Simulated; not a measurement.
# Ag3Ga, r2SCAN: a self-consistent calculation at fixed positions

Program: an electronic-structure code (development build), plane waves with its own PAW datasets. The cell is a known structure type with other elements put in, at an estimated volume. It was generated, and needn't be a real material.

## Input

Lengths are in Å, energies in eV and positions fractional. Keys for the starting density, mixing and convergence are left out.

```yaml
crystal:
  lattice:
    - [3.986197, 0.0, 0.0]
    - [0.0, 3.986197, 0.0]
    - [0.0, 0.0, 3.986197]
  atoms:
    - { symbol: Ag, position: [0.0, 0.5, 0.5] }
    - { symbol: Ag, position: [0.5, 0.0, 0.5] }
    - { symbol: Ag, position: [0.5, 0.5, 0.0] }
    - { symbol: Ga, position: [0.0, 0.0, 0.0] }
kpoints:
  mp_grid: { grid: [5, 5, 5], shift: [0.5, 0.5, 0.5] }
magnetization:
  spin_polarized: false
scf:
  occupations: { method: fermi_dirac }
  lower_state_search: "off"
hamiltonian:
  pseudopotentials: { kind: paw }
  xc: r2scan
basis:
  ecutwfc: 500
```

## Result

- Free energy: -26601.9451 eV per cell, -6650.4863 eV per atom (its zero depends on the PAW datasets)
- Energy extrapolated to zero smearing: -26601.9342 eV per cell
- Valence electrons: 70
- k-points at the start of the run: 10
- Spin: not polarised

Electrons near each atom are the smooth valence density's integral over a sphere (radii in Å: Ag 1.40, Ga 1.40). The spheres may overlap, only waves up to 11 Å⁻¹ are summed, and the values aren't ionic charges.

| Atom | Electrons |
|---|---|
| Ag 1 | 18.23 |
| Ag 2 | 18.23 |
| Ag 3 | 18.23 |
| Ga 4 | 11.97 |

Long-wave Fourier components of the smooth valence density, as its integral over the cell times exp(-iG·r), in electrons:

| h k l | d, Å | Re | Im |
|---|---|---|---|
| 0 0 1 | 3.986 | -4.54 | 0.00 |
| 0 1 0 | 3.986 | -4.54 | 0.00 |
| 1 0 0 | 3.986 | -4.54 | 0.00 |
| 0 1 1 | 2.819 | -3.30 | 0.00 |
| 0 1 -1 | 2.819 | -3.30 | 0.00 |
| 1 0 1 | 2.819 | -3.30 | 0.00 |
| 1 0 -1 | 2.819 | -3.30 | 0.00 |
| 1 1 0 | 2.819 | -3.30 | 0.00 |
| 1 -1 0 | 2.819 | -3.30 | 0.00 |
| 1 1 1 | 2.301 | 37.4 | 0.00 |
| 1 1 -1 | 2.301 | 37.4 | 0.00 |
| 1 -1 1 | 2.301 | 37.4 | 0.00 |
| 1 -1 -1 | 2.301 | 37.4 | 0.00 |
| 0 0 2 | 1.993 | 31.8 | 0.00 |

This state isn't known to be the ground state.
